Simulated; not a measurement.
# Li2Al2B, a composed functional: a self-consistent calculation at fixed positions

Program: an electronic-structure code (development build), plane waves with its own PAW datasets. The cell is a crystal's, with a point defect. It was generated, and needn't be a real material.

## Input

Lengths are in Å, energies in eV and positions fractional. Keys for the starting density, mixing and convergence are left out.

```yaml
crystal:
  lattice:
    - [3.139965, 0.016319, -0.012517]
    - [1.534542, -6.758323, 0.012285]
    - [0.012128, 0.008273, -3.014182]
  atoms:
    - { symbol: Li, position: [0.923048, 0.191897, 0.696762] }
    - { symbol: Li, position: [0.088365, 0.803586, 0.219108] }
    - { symbol: Al, position: [0.195623, 0.375175, 0.282425] }
    - { symbol: Al, position: [0.708713, 0.600526, 0.69263] }
    - { symbol: B, position: [0.499069, 0.065004, 0.362403] }
kpoints:
  mp_grid: { grid: [6, 3, 6], shift: [0.5, 0.5, 0.0] }
magnetization:
  spin_polarized: false
scf:
  occupations: { method: fermi_dirac }
  lower_state_search: "off"
hamiltonian:
  pseudopotentials: { kind: paw }
  xc: { exchange: r2scan, correlation: pbesol }
basis:
  ecutwfc: 500
```

## Result

- Free energy: -1649.5894 eV per cell, -329.9179 eV per atom (its zero depends on the PAW datasets)
- Energy extrapolated to zero smearing: -1649.5627 eV per cell
- Valence electrons: 15
- k-points at the start of the run: 54
- Spin: not polarised

Electrons near each atom are the smooth valence density's integral over a sphere (radii in Å: Li 1.40, Al 1.40, B 1.15). The spheres may overlap, only waves up to 11 Å⁻¹ are summed, and the values aren't ionic charges.

| Atom | Electrons |
|---|---|
| Li 1 | 3.59 |
| Li 2 | 3.05 |
| Al 3 | 2.47 |
| Al 4 | 2.27 |
| B 5 | 2.42 |

Long-wave Fourier components of the smooth valence density, as its integral over the cell times exp(-iG·r), in electrons:

| h k l | d, Å | Re | Im |
|---|---|---|---|
| 0 1 0 | 6.766 | 0.89 | -1.27 |
| 0 2 0 | 3.383 | -1.71 | -1.23 |
| 1 0 0 | 3.066 | 2.05 | -0.08 |
| 1 1 0 | 3.051 | 0.86 | 0.18 |
| 0 0 1 | 3.014 | -1.58 | -1.15 |
| 0 1 -1 | 2.759 | -3.18 | 2.06 |
| 0 1 1 | 2.748 | 1.96 | 0.39 |
| 1 -1 0 | 2.590 | -1.34 | -0.29 |
| 1 2 0 | 2.564 | -1.53 | 0.94 |
| 0 2 -1 | 2.257 | -1.61 | 1.01 |
| 0 3 0 | 2.255 | -2.69 | -0.58 |
| 0 2 1 | 2.244 | 1.34 | 0.66 |
| 1 0 1 | 2.159 | -1.15 | 0.11 |
| 1 1 1 | 2.151 | 2.17 | 0.58 |

This state isn't known to be the ground state.
